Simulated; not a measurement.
# Te6CrMoGe2, BLYP: a self-consistent calculation at fixed positions

Program: an electronic-structure code (development build), plane waves with its own PAW datasets. The cell is a crystal's, with a point defect. It was generated, and needn't be a real material.

## Input

Lengths are in Å, energies in eV and positions fractional. Keys for the starting density, mixing and convergence are left out.

```yaml
crystal:
  lattice:
    - [6.778218, 0.231792, -0.043786]
    - [-3.188371, 5.708508, -0.142766]
    - [-3.366018, 1.635283, 7.103135]
  atoms:
    - { symbol: Te, position: [0.914207, 0.710034, 0.769613] }
    - { symbol: Te, position: [0.26165, 0.415391, 0.727946] }
    - { symbol: Te, position: [0.580416, 0.088796, 0.764709] }
    - { symbol: Te, position: [0.051226, 0.273325, 0.242397] }
    - { symbol: Te, position: [0.703395, 0.545496, 0.241017] }
    - { symbol: Te, position: [0.474698, 0.884218, 0.275201] }
    - { symbol: Cr, position: [0.34031, 0.691356, 0.006945] }
    - { symbol: Mo, position: [0.656095, 0.323772, 0.964311] }
    - { symbol: Ge, position: [0.081942, 0.937032, 0.18599] }
    - { symbol: Ge, position: [0.935339, 0.082528, 0.81089] }
kpoints:
  mp_grid: { grid: [3, 3, 3], shift: [0.0, 0.0, 0.5] }
magnetization:
  spin_polarized: false
scf:
  occupations: { method: fermi_dirac }
  lower_state_search: "off"
hamiltonian:
  pseudopotentials: { kind: paw }
  xc: blyp
basis:
  ecutwfc: 420
```

## Result

- Free energy: -58943.4203 eV per cell, -5894.3420 eV per atom (its zero depends on the PAW datasets)
- Energy extrapolated to zero smearing: -58943.2291 eV per cell
- Valence electrons: 152
- k-points at the start of the run: 14
- Spin: not polarised

Electrons near each atom are the smooth valence density's integral over a sphere (radii in Å: Te 1.40, Cr 1.40, Mo 1.40, Ge 1.40). The spheres may overlap, only waves up to 11 Å⁻¹ are summed, and the values aren't ionic charges.

| Atom | Electrons |
|---|---|
| Te 1 | 14.26 |
| Te 2 | 14.22 |
| Te 3 | 14.49 |
| Te 4 | 14.20 |
| Te 5 | 14.13 |
| Te 6 | 14.17 |
| Cr 7 | 13.17 |
| Mo 8 | 12.79 |
| Ge 9 | 12.96 |
| Ge 10 | 13.38 |

Long-wave Fourier components of the smooth valence density, as its integral over the cell times exp(-iG·r), in electrons:

| h k l | d, Å | Re | Im |
|---|---|---|---|
| 0 0 1 | 7.128 | 35.1 | 2.21 |
| 1 0 0 | 5.747 | 3.39 | 4.64 |
| 0 1 0 | 5.683 | 4.01 | -1.76 |
| 1 -1 -1 | 5.465 | -2.89 | -2.81 |
| 1 0 -1 | 5.335 | 4.68 | 0.10 |
| 1 -1 0 | 5.055 | -1.42 | 6.41 |
| 0 1 1 | 4.991 | 11.6 | 1.07 |
| 0 1 -1 | 4.044 | -12.3 | 1.29 |
| 1 0 1 | 3.928 | -6.78 | 3.95 |
| 1 -1 -2 | 3.858 | -12.8 | 4.18 |
| 0 0 2 | 3.564 | -59.0 | 5.49 |
| 1 0 -2 | 3.550 | -4.71 | -1.91 |
| 1 1 0 | 3.464 | 10.9 | -5.35 |
| 1 -1 1 | 3.447 | -9.00 | -3.90 |

This state isn't known to be the ground state.
